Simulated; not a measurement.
# Dy2Ge2Hg2Se8, PBE: a self-consistent calculation at fixed positions

Program: an electronic-structure code (development build), plane waves with its own PAW datasets. The cell is a slab in vacuum. It was generated, and needn't be a real material.

## Input

Lengths are in Å, energies in eV and positions fractional. Keys for the starting density, mixing and convergence are left out.

```yaml
crystal:
  lattice:
    - [10.810019, 0.0, 0.0]
    - [0.121262, -10.650885, 0.0]
    - [0.0, 0.0, 10.964804]
  atoms:
    - { symbol: Dy, position: [0.111407, 0.993048, 0.060055] }
    - { symbol: Dy, position: [0.132414, 0.51797, 0.088321] }
    - { symbol: Ge, position: [0.406142, 0.742045, 0.069533] }
    - { symbol: Ge, position: [0.857089, 0.255017, 0.071442] }
    - { symbol: Hg, position: [0.803935, 0.745469, 0.041384] }
    - { symbol: Hg, position: [0.451028, 0.232958, 0.032095] }
    - { symbol: Se, position: [0.400071, 0.913924, 0.202032] }
    - { symbol: Se, position: [0.860088, 0.074662, 0.176758] }
    - { symbol: Se, position: [0.377553, 0.56761, 0.194543] }
    - { symbol: Se, position: [0.858443, 0.43405, 0.190381] }
    - { symbol: Se, position: [0.725951, 0.74404, 0.25896] }
    - { symbol: Se, position: [0.526353, 0.256246, 0.261697] }
    - { symbol: Se, position: [0.071922, 0.732962, 0.244027] }
    - { symbol: Se, position: [0.173042, 0.262197, 0.236171] }
kpoints:
  mp_grid: { grid: [2, 2, 1], shift: [0.5, 0.0, 0.0] }
magnetization:
  spin_polarized: false
scf:
  occupations: { method: fermi_dirac }
  lower_state_search: "off"
hamiltonian:
  pseudopotentials: { kind: paw }
  xc: pbe
basis:
  ecutwfc: 420
```

## Result

- Free energy: -101169.2903 eV per cell, -7226.3779 eV per atom (its zero depends on the PAW datasets)
- Energy extrapolated to zero smearing: -101168.1326 eV per cell
- Valence electrons: 236
- k-points at the start of the run: 2
- Spin: not polarised

Electrons near each atom are the smooth valence density's integral over a sphere (radii in Å: Dy 1.40, Ge 1.40, Hg 1.40, Se 1.40). The spheres may overlap, only waves up to 11 Å⁻¹ are summed, and the values aren't ionic charges.

| Atom | Electrons |
|---|---|
| Dy 1 | 17.69 |
| Dy 2 | 17.74 |
| Ge 3 | 12.81 |
| Ge 4 | 12.90 |
| Hg 5 | 18.48 |
| Hg 6 | 18.44 |
| Se 7 | 14.82 |
| Se 8 | 14.95 |
| Se 9 | 14.90 |
| Se 10 | 14.85 |
| Se 11 | 14.67 |
| Se 12 | 14.61 |
| Se 13 | 14.70 |
| Se 14 | 14.64 |

Long-wave Fourier components of the smooth valence density, as its integral over the cell times exp(-iG·r), in electrons:

| h k l | d, Å | Re | Im |
|---|---|---|---|
| 0 0 1 | 10.965 | 117 | -157 |
| 1 0 0 | 10.809 | 11.8 | -9.28 |
| 0 1 0 | 10.651 | -4.76 | 4.10 |
| 1 0 1 | 7.698 | 5.49 | -15.2 |
| 1 0 -1 | 7.698 | 18.5 | 0.62 |
| 0 1 1 | 7.640 | 5.75 | 9.29 |
| 0 1 -1 | 7.640 | -1.86 | -7.16 |
| 1 1 0 | 7.630 | -5.99 | 10.1 |
| 1 -1 0 | 7.544 | 1.72 | -3.48 |
| 1 1 1 | 6.263 | 7.09 | 3.71 |
| 1 1 -1 | 6.263 | -0.53 | -1.52 |
| 1 -1 1 | 6.215 | 4.66 | 6.55 |
| 1 -1 -1 | 6.215 | -5.40 | -3.63 |
| 0 0 2 | 5.482 | -31.4 | -98.7 |

This state isn't known to be the ground state.
